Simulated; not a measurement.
# InLi2Au, revPBE: a self-consistent calculation at fixed positions

Program: an electronic-structure code (development build), plane waves with its own PAW datasets. The cell is strained, with displaced atoms. It was generated, and needn't be a real material.

## Input

Lengths are in Å, energies in eV and positions fractional. Keys for the starting density, mixing and convergence are left out.

```yaml
crystal:
  lattice:
    - [0.027274, 3.327203, 3.309371]
    - [3.348305, 0.019825, 3.31682]
    - [3.347078, 3.333425, 0.021052]
  atoms:
    - { symbol: In, position: [0.007698, 0.052918, 0.052623] }
    - { symbol: Li, position: [0.318428, 0.189067, 0.239856] }
    - { symbol: Au, position: [0.770598, 0.727867, 0.756104] }
    - { symbol: Li, position: [0.613958, 0.375023, 0.476032] }
kpoints:
  mp_grid: { grid: [5, 5, 5], shift: [0.5, 0.0, 0.0] }
magnetization:
  spin_polarized: false
scf:
  occupations: { method: fermi_dirac, width: 0.0385 }
  lower_state_search: "off"
hamiltonian:
  pseudopotentials: { kind: paw }
  xc: revpbe
basis:
  ecutwfc: 420
```

## Result

- Free energy: -19174.7016 eV per cell, -4793.6754 eV per atom (its zero depends on the PAW datasets)
- Energy extrapolated to zero smearing: -19174.6979 eV per cell
- Valence electrons: 38
- k-points at the start of the run: 63
- Spin: not polarised

Electrons near each atom are the smooth valence density's integral over a sphere (radii in Å: In 1.40, Li 1.40, Au 1.40). The spheres may overlap, only waves up to 11 Å⁻¹ are summed, and the values aren't ionic charges.

| Atom | Electrons |
|---|---|
| In 1 | 11.60 |
| Li 2 | 2.71 |
| Au 3 | 17.88 |
| Li 4 | 2.88 |

Long-wave Fourier components of the smooth valence density, as its integral over the cell times exp(-iG·r), in electrons:

| h k l | d, Å | Re | Im |
|---|---|---|---|
| 1 1 1 | 3.859 | 4.36 | -18.4 |
| 0 1 0 | 3.828 | 5.93 | 7.45 |
| 0 0 1 | 3.826 | 7.14 | 8.63 |
| 1 0 0 | 3.817 | 8.37 | 12.9 |
| 0 1 1 | 3.334 | -6.84 | -5.62 |
| 1 0 1 | 3.320 | -5.09 | -1.29 |
| 1 1 0 | 3.303 | -5.07 | -2.94 |
| 1 1 2 | 2.362 | 15.0 | -4.95 |
| 1 2 1 | 2.356 | 14.1 | -2.11 |
| 2 1 1 | 2.346 | 15.9 | -6.83 |
| 1 -1 0 | 2.344 | 15.3 | -3.46 |
| 0 1 -1 | 2.337 | 17.3 | 2.99 |
| 1 0 -1 | 2.336 | 16.8 | -1.16 |
| 1 2 2 | 2.018 | 0.47 | -0.34 |

This state isn't known to be the ground state.
